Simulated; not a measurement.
# RuOs3Se4La2, PBE: a self-consistent calculation at fixed positions

Program: an electronic-structure code (development build), plane waves with its own PAW datasets. The cell is a crystal's, with a point defect. It was generated, and needn't be a real material.

## Input

Lengths are in Å, energies in eV and positions fractional. Keys for the starting density, mixing and convergence are left out.

```yaml
crystal:
  lattice:
    - [-2.297375, 6.881227, 5.493029]
    - [4.588861, -0.00155, -0.000518]
    - [2.294276, 2.293514, -5.494038]
  atoms:
    - { symbol: Ru, position: [0.377779, 0.251711, 0.875974] }
    - { symbol: Os, position: [0.87077, 0.258409, 0.367471] }
    - { symbol: Os, position: [0.133233, 0.761427, 0.612992] }
    - { symbol: Os, position: [0.627199, 0.744592, 0.126098] }
    - { symbol: Se, position: [0.183725, 0.384329, 0.438651] }
    - { symbol: Se, position: [0.684041, 0.38008, 0.93846] }
    - { symbol: Se, position: [0.314642, 0.60709, 0.066721] }
    - { symbol: Se, position: [0.805485, 0.618163, 0.562323] }
    - { symbol: La, position: [0.004099, 0.990441, 0.002999] }
    - { symbol: La, position: [0.502295, 0.993871, 0.494788] }
kpoints:
  mp_grid: { grid: [2, 4, 3], shift: [0.5, 0.0, 0.0] }
magnetization:
  spin_polarized: false
scf:
  occupations: { method: fermi_dirac }
  lower_state_search: "off"
hamiltonian:
  pseudopotentials: { kind: paw }
  xc: pbe
basis:
  ecutwfc: 420
```

## Result

- Free energy: -74408.2894 eV per cell, -7440.8289 eV per atom (its zero depends on the PAW datasets)
- Energy extrapolated to zero smearing: -74408.1422 eV per cell
- Valence electrons: 150
- k-points at the start of the run: 12
- Spin: not polarised

Electrons near each atom are the smooth valence density's integral over a sphere (radii in Å: Ru 1.40, Os 1.40, Se 1.40, La 1.40). The spheres may overlap, only waves up to 11 Å⁻¹ are summed, and the values aren't ionic charges.

| Atom | Electrons |
|---|---|
| Ru 1 | 14.91 |
| Os 2 | 14.57 |
| Os 3 | 14.56 |
| Os 4 | 14.59 |
| Se 5 | 15.07 |
| Se 6 | 15.07 |
| Se 7 | 15.01 |
| Se 8 | 15.01 |
| La 9 | 8.09 |
| La 10 | 8.10 |

Long-wave Fourier components of the smooth valence density, as its integral over the cell times exp(-iG·r), in electrons:

| h k l | d, Å | Re | Im |
|---|---|---|---|
| 1 0 0 | 8.466 | -1.75 | 0.21 |
| 0 0 1 | 5.725 | -0.24 | -1.93 |
| 1 0 -1 | 5.494 | -38.2 | 1.83 |
| 1 -1 -1 | 4.235 | -20.0 | -1.78 |
| 0 1 0 | 4.234 | -26.4 | -0.38 |
| 1 0 1 | 4.234 | -23.6 | -0.87 |
| 2 0 0 | 4.233 | -25.4 | -1.46 |
| 1 -1 0 | 4.035 | 1.30 | -1.16 |
| 0 1 1 | 4.034 | -0.18 | -0.77 |
| 2 0 -1 | 3.963 | 2.36 | 2.46 |
| 2 -1 -1 | 3.581 | 1.18 | -1.56 |
| 1 1 0 | 3.579 | 0.78 | -0.30 |
| 2 -1 0 | 3.245 | 14.4 | 0.31 |
| 1 1 1 | 3.243 | 14.5 | 2.00 |

This state isn't known to be the ground state.
